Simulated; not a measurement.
# Rb2Cu6S4Se, PBE: a self-consistent calculation at fixed positions

Program: an electronic-structure code (development build), plane waves with its own PAW datasets. The cell is a crystal's, with a point defect. It was generated, and needn't be a real material.

## Input

Lengths are in Å, energies in eV and positions fractional. Keys for the starting density, mixing and convergence are left out.

```yaml
crystal:
  lattice:
    - [-0.004865, 3.991648, 0.049288]
    - [7.518478, -2.004968, -0.003795]
    - [3.189317, -0.100735, -7.998314]
  atoms:
    - { symbol: Rb, position: [0.165625, 0.271694, 0.946661] }
    - { symbol: Rb, position: [0.885804, 0.726897, 0.049938] }
    - { symbol: Cu, position: [0.624531, 0.196539, 0.348285] }
    - { symbol: Cu, position: [0.421903, 0.799904, 0.619718] }
    - { symbol: Cu, position: [0.702049, 0.368121, 0.569863] }
    - { symbol: Cu, position: [0.313551, 0.627324, 0.425454] }
    - { symbol: Cu, position: [0.033479, 0.114174, 0.634207] }
    - { symbol: Cu, position: [0.930244, 0.857292, 0.403242] }
    - { symbol: S, position: [0.495647, 0.950661, 0.265921] }
    - { symbol: S, position: [0.55733, 0.044287, 0.771949] }
    - { symbol: S, position: [0.229973, 0.395199, 0.337059] }
    - { symbol: S, position: [0.786471, 0.608483, 0.681375] }
    - { symbol: Se, position: [0.098078, 0.156582, 0.320849] }
kpoints:
  mp_grid: { grid: [5, 3, 3], shift: [0.5, 0.5, 0.0] }
magnetization:
  spin_polarized: false
scf:
  occupations: { method: fermi_dirac }
  lower_state_search: "off"
hamiltonian:
  pseudopotentials: { kind: paw }
  xc: pbe
basis:
  ecutwfc: 420
```

## Result

- Free energy: -55358.8920 eV per cell, -4258.3763 eV per atom (its zero depends on the PAW datasets)
- Energy extrapolated to zero smearing: -55358.8350 eV per cell
- Valence electrons: 172
- k-points at the start of the run: 23
- Spin: not polarised

Electrons near each atom are the smooth valence density's integral over a sphere (radii in Å: Rb 1.40, Cu 1.40, S 1.32, Se 1.40). The spheres may overlap, only waves up to 11 Å⁻¹ are summed, and the values aren't ionic charges.

| Atom | Electrons |
|---|---|
| Rb 1 | 7.49 |
| Rb 2 | 7.49 |
| Cu 3 | 19.70 |
| Cu 4 | 18.54 |
| Cu 5 | 18.52 |
| Cu 6 | 18.78 |
| Cu 7 | 18.74 |
| Cu 8 | 19.24 |
| S 9 | 5.62 |
| S 10 | 5.48 |
| S 11 | 6.17 |
| S 12 | 5.40 |
| Se 13 | 16.84 |

Long-wave Fourier components of the smooth valence density, as its integral over the cell times exp(-iG·r), in electrons:

| h k l | d, Å | Re | Im |
|---|---|---|---|
| 0 0 1 | 8.005 | -80.0 | -12.7 |
| 0 1 0 | 6.989 | 19.4 | -9.95 |
| 0 1 1 | 6.604 | -11.1 | -4.94 |
| 0 1 -1 | 4.507 | 0.98 | 3.07 |
| 0 1 2 | 4.204 | -14.8 | 20.9 |
| 0 0 2 | 4.003 | 8.39 | 11.1 |
| 1 0 0 | 3.844 | 4.84 | 0.65 |
| 1 -1 0 | 3.831 | 3.13 | 10.1 |
| 0 2 1 | 3.748 | 2.52 | 9.21 |
| 1 -1 -1 | 3.636 | 11.1 | -2.66 |
| 1 0 1 | 3.575 | 1.89 | -7.32 |
| 0 2 0 | 3.494 | -34.8 | -11.8 |
| 1 0 -1 | 3.365 | 8.34 | 2.37 |
| 0 2 2 | 3.302 | 5.35 | 12.7 |

This state isn't known to be the ground state.
